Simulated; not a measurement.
# Sb2K2Se4Ir3Hf, r2SCAN: a self-consistent calculation at fixed positions

Program: an electronic-structure code (development build), plane waves with its own PAW datasets. The cell is a stack of two films. It was generated, and needn't be a real material.

## Input

Lengths are in Å, energies in eV and positions fractional. Keys for the starting density, mixing and convergence are left out.

```yaml
crystal:
  lattice:
    - [4.092138, -0.03342, -0.04916]
    - [-1.027134, -3.743793, -0.002572]
    - [-0.239439, 0.07999, 19.793526]
  atoms:
    - { symbol: Sb, position: [0.684439, 0.683179, 0.332402] }
    - { symbol: Sb, position: [0.018172, 0.379886, 0.720492] }
    - { symbol: K, position: [0.050202, 0.461925, 0.154561] }
    - { symbol: K, position: [0.361222, 0.072048, 0.533706] }
    - { symbol: Se, position: [0.702622, 0.678557, 0.040621] }
    - { symbol: Se, position: [0.090689, 0.429022, 0.410918] }
    - { symbol: Se, position: [0.392432, 0.045311, 0.271756] }
    - { symbol: Se, position: [0.715293, 0.714318, 0.63484] }
    - { symbol: Ir, position: [0.785272, 0.490731, 0.831063] }
    - { symbol: Ir, position: [0.720874, 0.950657, 0.940371] }
    - { symbol: Ir, position: [0.273574, 0.463261, 0.933773] }
    - { symbol: Hf, position: [0.291672, 0.972156, 0.837057] }
kpoints:
  mp_grid: { grid: [5, 5, 1], shift: [0.5, 0.0, 0.5] }
magnetization:
  spin_polarized: false
scf:
  occupations: { method: fermi_dirac, width: 0.0926 }
  lower_state_search: "off"
hamiltonian:
  pseudopotentials: { kind: paw }
  xc: r2scan
basis:
  ecutwfc: 500
```

## Result

- Free energy: -89575.8398 eV per cell, -7464.6533 eV per atom (its zero depends on the PAW datasets)
- Energy extrapolated to zero smearing: -89575.7355 eV per cell
- Valence electrons: 189
- k-points at the start of the run: 13
- Spin: not polarised

Electrons near each atom are the smooth valence density's integral over a sphere (radii in Å: Sb 1.40, K 1.40, Se 1.40, Ir 1.40, Hf 1.40). The spheres may overlap, only waves up to 11 Å⁻¹ are summed, and the values aren't ionic charges.

| Atom | Electrons |
|---|---|
| Sb 1 | 13.07 |
| Sb 2 | 13.11 |
| K 3 | 7.86 |
| K 4 | 7.86 |
| Se 5 | 15.25 |
| Se 6 | 15.04 |
| Se 7 | 15.23 |
| Se 8 | 15.03 |
| Ir 9 | 16.35 |
| Ir 10 | 16.37 |
| Ir 11 | 16.20 |
| Hf 12 | 24.31 |

Long-wave Fourier components of the smooth valence density, as its integral over the cell times exp(-iG·r), in electrons:

| h k l | d, Å | Re | Im |
|---|---|---|---|
| 0 0 1 | 19.789 | 28.1 | 29.6 |
| 0 0 2 | 9.894 | -9.49 | 49.7 |
| 0 0 3 | 6.596 | 9.21 | 17.8 |
| 0 0 4 | 4.947 | -19.6 | -10.4 |
| 0 0 5 | 3.958 | 2.39 | -17.1 |
| 1 0 0 | 3.954 | -3.91 | 3.98 |
| 1 0 -1 | 3.897 | -5.23 | -2.56 |
| 1 0 1 | 3.859 | -9.33 | 12.8 |
| 0 1 0 | 3.752 | -12.4 | 16.3 |
| 1 0 -2 | 3.704 | -25.1 | 13.9 |
| 0 1 -1 | 3.692 | 4.22 | 7.32 |
| 0 1 1 | 3.681 | 3.10 | 9.46 |
| 1 0 2 | 3.640 | 17.6 | 4.52 |
| 0 1 -2 | 3.517 | -13.6 | 1.67 |

This state isn't known to be the ground state.
